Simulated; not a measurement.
# K3Au3Sb2, PBE0: a self-consistent calculation at fixed positions

Program: an electronic-structure code (development build), plane waves with its own PAW datasets. The cell is strained, with displaced atoms. It was generated, and needn't be a real material.

## Input

Lengths are in Å, energies in eV and positions fractional. Keys for the starting density, mixing and convergence are left out.

```yaml
crystal:
  lattice:
    - [6.31032, -0.005825, 0.002484]
    - [-3.160205, 5.460107, -0.008124]
    - [-3.153966, 1.81278, 7.340758]
  atoms:
    - { symbol: K, position: [0.501002, 0.532358, 0.501466] }
    - { symbol: Au, position: [0.501846, 0.999116, 0.018904] }
    - { symbol: Au, position: [0.976367, 0.477655, 0.996556] }
    - { symbol: Au, position: [0.489193, 0.469692, 0.028572] }
    - { symbol: Sb, position: [0.261493, 0.734916, 0.732909] }
    - { symbol: Sb, position: [0.748149, 0.248874, 0.278029] }
    - { symbol: K, position: [0.068482, 0.882432, 0.266565] }
    - { symbol: K, position: [0.921359, 0.073987, 0.795806] }
kpoints:
  mp_grid: { grid: [2, 2, 2], shift: [0, 0, 0] }
magnetization:
  spin_polarized: false
scf:
  occupations: { method: fermi_dirac }
hamiltonian:
  pseudopotentials: { kind: paw }
  xc: pbe0
basis:
  ecutwfc: 420
```

## Result

The hybrid ran on the mesh above. Its free energy and density were then corrected to a 4×4×3 mesh, by adding the change that a PBE run showed between the two meshes.

- Free energy: -57044.4436 eV per cell, -7130.5554 eV per atom (its zero depends on the PAW datasets)
- Valence electrons: 114
- k-points at the start of the run: 8
- Spin: not polarised

Electrons near each atom are the smooth valence density's integral over a sphere (radii in Å: K 1.40, Au 1.40, Sb 1.40). The spheres may overlap, only waves up to 11 Å⁻¹ are summed, and the values aren't ionic charges.

| Atom | Electrons |
|---|---|
| K 1 | 7.80 |
| Au 2 | 17.81 |
| Au 3 | 17.80 |
| Au 4 | 17.91 |
| Sb 5 | 13.14 |
| Sb 6 | 13.27 |
| K 7 | 7.84 |
| K 8 | 7.83 |

Long-wave Fourier components of the smooth valence density, as its integral over the cell times exp(-iG·r), in electrons:

| h k l | d, Å | Re | Im |
|---|---|---|---|
| 0 0 1 | 7.344 | 41.7 | -4.84 |
| 1 -1 -1 | 5.304 | -4.47 | -1.01 |
| 0 1 0 | 5.300 | -12.1 | -2.23 |
| 1 0 0 | 5.298 | -11.7 | 1.95 |
| 1 -1 0 | 4.901 | -26.5 | 0.83 |
| 1 0 -1 | 4.892 | -25.1 | -2.01 |
| 0 1 1 | 4.885 | -23.9 | -6.85 |
| 0 1 -1 | 3.882 | 8.38 | -6.35 |
| 1 -1 -2 | 3.877 | 7.99 | 0.67 |
| 1 0 1 | 3.876 | 8.84 | 5.08 |
| 0 0 2 | 3.672 | 14.9 | -1.77 |
| 1 -1 1 | 3.434 | -26.6 | -0.94 |
| 1 0 -2 | 3.430 | -18.9 | -10.5 |
| 0 1 2 | 3.424 | -19.6 | -0.06 |

This state isn't known to be the ground state.
